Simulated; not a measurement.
# Au3In3Ce3, a composed functional: a self-consistent calculation at fixed positions

Program: an electronic-structure code (development build), plane waves with its own PAW datasets. The cell is a known structure type with other elements put in, at an estimated volume. It was generated, and needn't be a real material.

## Input

Lengths are in Å, energies in eV and positions fractional. Keys for the starting density, mixing and convergence are left out.

```yaml
crystal:
  lattice:
    - [7.65778496, 0.0, 0.0]
    - [-3.82889248, 6.63183735, 0.0]
    - [0.0, 0.0, 4.27634832]
  atoms:
    - { symbol: Au, position: [0.0, 0.0, 0.5] }
    - { symbol: In, position: [0.245, 0.0, 0.0] }
    - { symbol: In, position: [0.755, 0.755, 0.0] }
    - { symbol: In, position: [0.0, 0.245, 0.0] }
    - { symbol: Au, position: [0.3333, 0.6667, 0.0] }
    - { symbol: Au, position: [0.6667, 0.3333, 0.0] }
    - { symbol: Ce, position: [0.585, 0.0, 0.5], spin: 1.0 }
    - { symbol: Ce, position: [0.415, 0.415, 0.5], spin: 1.0 }
    - { symbol: Ce, position: [0.0, 0.585, 0.5], spin: 1.0 }
kpoints:
  mp_grid: { grid: [3, 3, 4], shift: [0.0, 0.0, 0.5] }
magnetization:
  spin_polarized: true
scf:
  occupations: { method: fermi_dirac }
  lower_state_search: "off"
hamiltonian:
  pseudopotentials: { kind: paw }
  xc:
    exchange: { pbe: { weight: 1.0, kappa: 0.469, mu: 0.1398 } }
    correlation: { pbe: 1.0 }
basis:
  ecutwfc: 420
```

## Result

- Free energy: -75072.9172 eV per cell, -8341.4352 eV per atom (its zero depends on the PAW datasets)
- Energy extrapolated to zero smearing: -75072.5652 eV per cell
- Valence electrons: 132
- k-points at the start of the run: 8
- Spin: collinear
- Total spin moment of the cell: about 2.6 μB

Electrons near each atom are the smooth valence density's integral over a sphere (radii in Å: Au 1.40, In 1.40, Ce 1.40). The spheres may overlap, only waves up to 11 Å⁻¹ are summed, and the values aren't ionic charges. The spin moments are the program's own, from other spheres that don't overlap.

| Atom | Electrons | Spin moment, μB |
|---|---|---|
| Au 1 | 17.95 | 0.00 |
| In 2 | 11.54 | 0.00 |
| In 3 | 11.54 | 0.00 |
| In 4 | 11.54 | 0.00 |
| Au 5 | 17.91 | 0.01 |
| Au 6 | 17.91 | 0.01 |
| Ce 7 | 9.29 | 0.79 |
| Ce 8 | 9.29 | 0.79 |
| Ce 9 | 9.29 | 0.79 |

Long-wave Fourier components of the smooth valence density, as its integral over the cell times exp(-iG·r), in electrons:

| h k l | d, Å | Re | Im |
|---|---|---|---|
| 1 0 0 | 6.632 | 5.20 | 0.00 |
| 0 1 0 | 6.632 | 5.20 | 0.00 |
| 1 -1 0 | 6.632 | 5.19 | 0.00 |
| 0 0 1 | 4.276 | 22.3 | 0.00 |
| 1 1 0 | 3.829 | 25.5 | -5.46 |
| 2 -1 0 | 3.829 | 25.5 | 5.46 |
| 1 -2 0 | 3.829 | 25.5 | -5.46 |
| 0 1 1 | 3.594 | -13.4 | 0.00 |
| 0 1 -1 | 3.594 | -13.4 | 0.00 |
| 1 0 1 | 3.594 | -13.4 | 0.00 |
| 1 0 -1 | 3.594 | -13.4 | 0.00 |
| 1 -1 1 | 3.594 | -13.4 | 0.00 |
| 1 -1 -1 | 3.594 | -13.4 | 0.00 |
| 2 0 0 | 3.316 | 2.17 | 0.00 |

This state isn't known to be the ground state. An open f shell has many self-consistent states, and a run often ends in a higher one.
